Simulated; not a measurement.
# Ce2S2, PBE: a self-consistent calculation at fixed positions

Program: an electronic-structure code (development build), plane waves with its own PAW datasets. The cell is strained, with displaced atoms. It was generated, and needn't be a real material.

## Input

Lengths are in Å, energies in eV and positions fractional. Keys for the starting density, mixing and convergence are left out.

```yaml
crystal:
  lattice:
    - [-2.822213, 0.003919, 2.853639]
    - [2.877062, -0.011874, 2.908489]
    - [-0.015793, 5.795303, -0.007955]
  atoms:
    - { symbol: Ce, position: [0.998314, 0.947561, 0.992844] }
    - { symbol: Ce, position: [0.516367, 0.45101, 0.517164] }
    - { symbol: S, position: [0.008482, 0.964291, 0.478865] }
    - { symbol: S, position: [0.459047, 0.461639, 0.980939] }
kpoints:
  mp_grid: { grid: [5, 5, 3], shift: [0.0, 0.5, 0.5] }
magnetization:
  spin_polarized: false
scf:
  occupations: { method: fermi_dirac }
  lower_state_search: "off"
hamiltonian:
  pseudopotentials: { kind: paw }
  xc: pbe
basis:
  ecutwfc: 420
```

## Result

- Free energy: -14963.3907 eV per cell, -3740.8477 eV per atom (its zero depends on the PAW datasets)
- Energy extrapolated to zero smearing: -14963.1932 eV per cell
- Valence electrons: 36
- k-points at the start of the run: 38
- Spin: not polarised

Electrons near each atom are the smooth valence density's integral over a sphere (radii in Å: Ce 1.40, S 1.32). The spheres may overlap, only waves up to 11 Å⁻¹ are summed, and the values aren't ionic charges.

| Atom | Electrons |
|---|---|
| Ce 1 | 9.39 |
| Ce 2 | 9.38 |
| S 3 | 5.46 |
| S 4 | 5.49 |

Long-wave Fourier components of the smooth valence density, as its integral over the cell times exp(-iG·r), in electrons:

| h k l | d, Å | Re | Im |
|---|---|---|---|
| 0 0 1 | 5.795 | 0.05 | 1.34 |
| 0 1 0 | 4.091 | -0.03 | 0.08 |
| 1 0 0 | 4.013 | 0.16 | -0.44 |
| 0 1 -1 | 3.351 | 3.92 | 3.09 |
| 0 1 1 | 3.333 | 4.46 | 0.84 |
| 1 0 1 | 3.302 | 4.59 | -2.24 |
| 1 0 -1 | 3.296 | 4.55 | -0.01 |
| 0 0 2 | 2.898 | 13.3 | 0.71 |
| 1 1 0 | 2.881 | 12.8 | 3.88 |
| 1 -1 0 | 2.849 | 12.5 | -3.58 |
| 1 1 -1 | 2.582 | -0.11 | 0.57 |
| 1 1 1 | 2.577 | -0.50 | 1.50 |
| 1 -1 1 | 2.562 | 0.32 | 1.30 |
| 1 -1 -1 | 2.551 | 0.08 | 0.35 |

This state isn't known to be the ground state.
